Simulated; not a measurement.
# C4Hf3Ca, ωPBEh: a self-consistent calculation at fixed positions

Program: an electronic-structure code (development build), plane waves with its own PAW datasets. The cell is a crystal's, with a point defect. It was generated, and needn't be a real material.

## Input

Lengths are in Å, energies in eV and positions fractional. Keys for the starting density, mixing and convergence are left out.

```yaml
crystal:
  lattice:
    - [-4.762922, 0.001378, -0.018846]
    - [0.018846, -0.009115, 4.7897]
    - [2.389506, 4.782795, 2.395158]
  atoms:
    - { symbol: C, position: [0.008444, 0.992373, 0.004507] }
    - { symbol: C, position: [0.512448, 0.498276, 0.994819] }
    - { symbol: C, position: [0.751238, 0.751459, 0.494623] }
    - { symbol: C, position: [0.255367, 0.24177, 0.498209] }
    - { symbol: Hf, position: [0.746189, 0.249584, 0.508369] }
    - { symbol: Hf, position: [0.235595, 0.758676, 0.493365] }
    - { symbol: Hf, position: [0.009001, 0.49463, 0.005198] }
    - { symbol: Ca, position: [0.505208, 0.013491, 0.007002] }
kpoints:
  mp_grid: { grid: [3, 3, 2], shift: [0, 0, 0] }
magnetization:
  spin_polarized: false
scf:
  occupations: { method: cold, width: 0.088 }
hamiltonian:
  pseudopotentials: { kind: paw }
  xc: wpbeh
basis:
  ecutwfc: 420
```

## Result

The hybrid ran on the mesh above. Its free energy and density were then corrected to a 4×4×4 mesh, by adding the change that a PBE run showed between the two meshes.

- Free energy: -49961.0431 eV per cell, -6245.1304 eV per atom (its zero depends on the PAW datasets)
- Valence electrons: 104
- k-points at the start of the run: 10
- Spin: not polarised

Electrons near each atom are the smooth valence density's integral over a sphere (radii in Å: C 1.06, Hf 1.40, Ca 1.40). The spheres may overlap, only waves up to 11 Å⁻¹ are summed, and the values aren't ionic charges.

| Atom | Electrons |
|---|---|
| C 1 | 3.73 |
| C 2 | 3.69 |
| C 3 | 3.75 |
| C 4 | 3.76 |
| Hf 5 | 23.98 |
| Hf 6 | 24.02 |
| Hf 7 | 24.00 |
| Ca 8 | 9.02 |

Long-wave Fourier components of the smooth valence density, as its integral over the cell times exp(-iG·r), in electrons:

| h k l | d, Å | Re | Im |
|---|---|---|---|
| 0 0 1 | 4.788 | -13.9 | -0.95 |
| 0 1 0 | 4.290 | -12.1 | -1.22 |
| 0 1 1 | 4.277 | -12.9 | -1.07 |
| 1 0 0 | 4.265 | 14.8 | -0.79 |
| 1 0 -1 | 4.263 | 14.1 | -0.26 |
| 1 -1 -1 | 3.391 | 12.2 | 3.62 |
| 1 1 0 | 3.364 | 12.3 | 2.12 |
| 1 -1 0 | 2.771 | -45.5 | -2.14 |
| 1 -1 -2 | 2.763 | -45.5 | -4.26 |
| 1 1 -1 | 2.756 | -45.5 | -1.25 |
| 1 1 1 | 2.750 | -45.4 | 0.86 |
| 0 1 -1 | 2.661 | -13.3 | -1.00 |
| 1 0 1 | 2.652 | 8.28 | -1.22 |
| 0 1 2 | 2.651 | -12.9 | -0.46 |

This state isn't known to be the ground state.
